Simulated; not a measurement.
# H8Ru2Mg4, a composed functional: a self-consistent calculation at fixed positions

Program: an electronic-structure code (development build), plane waves with its own PAW datasets. The cell is strained, with displaced atoms. It was generated, and needn't be a real material.

## Input

Lengths are in Å, energies in eV and positions fractional. Keys for the starting density, mixing and convergence are left out.

```yaml
crystal:
  lattice:
    - [3.562607, 4.370026, -0.127269]
    - [3.64665, -4.440021, -0.007663]
    - [0.09291, 0.068591, -4.885266]
  atoms:
    - { symbol: H, position: [0.279136, 0.721436, 0.505804] }
    - { symbol: H, position: [0.725719, 0.280536, 0.014169] }
    - { symbol: H, position: [0.732622, 0.279994, 0.484477] }
    - { symbol: H, position: [0.274548, 0.730616, 0.986189] }
    - { symbol: Ru, position: [0.140208, 0.86807, 0.755672] }
    - { symbol: Ru, position: [0.867164, 0.140129, 0.252043] }
    - { symbol: H, position: [0.885392, 0.655281, 0.75738] }
    - { symbol: H, position: [0.120113, 0.349065, 0.244359] }
    - { symbol: H, position: [0.648564, 0.867428, 0.261623] }
    - { symbol: H, position: [0.342367, 0.116533, 0.742847] }
    - { symbol: Mg, position: [0.652998, 0.934398, 0.754133] }
    - { symbol: Mg, position: [0.357176, 0.069903, 0.243783] }
    - { symbol: Mg, position: [0.933403, 0.65524, 0.248104] }
    - { symbol: Mg, position: [0.07237, 0.353333, 0.74921] }
kpoints:
  mp_grid: { grid: [3, 3, 4], shift: [0.0, 0.5, 0.0] }
magnetization:
  spin_polarized: false
scf:
  occupations: { method: cold, width: 0.013 }
  lower_state_search: "off"
hamiltonian:
  pseudopotentials: { kind: paw }
  xc: { exchange: slater, correlation: vwn5 }
basis:
  ecutwfc: 420
```

## Result

- Free energy: -19253.9798 eV per cell, -1375.2843 eV per atom (its zero depends on the PAW datasets)
- Energy extrapolated to zero smearing: -19253.9798 eV per cell
- Valence electrons: 80
- k-points at the start of the run: 19
- Spin: not polarised

Electrons near each atom are the smooth valence density's integral over a sphere (radii in Å: H 0.66, Ru 1.40, Mg 1.40). The spheres may overlap, only waves up to 11 Å⁻¹ are summed, and the values aren't ionic charges.

| Atom | Electrons |
|---|---|
| H 1 | 0.64 |
| H 2 | 0.65 |
| H 3 | 0.68 |
| H 4 | 0.67 |
| Ru 5 | 15.54 |
| Ru 6 | 15.49 |
| H 7 | 0.67 |
| H 8 | 0.68 |
| H 9 | 0.64 |
| H 10 | 0.70 |
| Mg 11 | 8.96 |
| Mg 12 | 8.97 |
| Mg 13 | 8.95 |
| Mg 14 | 8.94 |

Long-wave Fourier components of the smooth valence density, as its integral over the cell times exp(-iG·r), in electrons:

| h k l | d, Å | Re | Im |
|---|---|---|---|
| 0 1 0 | 5.632 | 23.7 | -0.32 |
| 1 0 0 | 5.522 | 23.3 | -0.42 |
| 0 0 1 | 4.881 | 0.87 | -0.05 |
| 1 -1 0 | 4.403 | -12.9 | 0.01 |
| 1 0 1 | 3.745 | 12.0 | -0.55 |
| 0 1 1 | 3.710 | -11.0 | 0.76 |
| 0 1 -1 | 3.667 | 11.9 | 0.19 |
| 1 1 0 | 3.602 | -4.18 | -0.10 |
| 1 0 -1 | 3.575 | -11.5 | -0.39 |
| 1 -1 1 | 3.316 | -5.49 | -0.66 |
| 1 -1 -1 | 3.225 | 5.41 | -1.04 |
| 1 1 1 | 2.953 | -0.11 | 0.00 |
| 1 1 -1 | 2.847 | -0.33 | 0.06 |
| 0 2 0 | 2.816 | -0.69 | 0.22 |

This state isn't known to be the ground state.
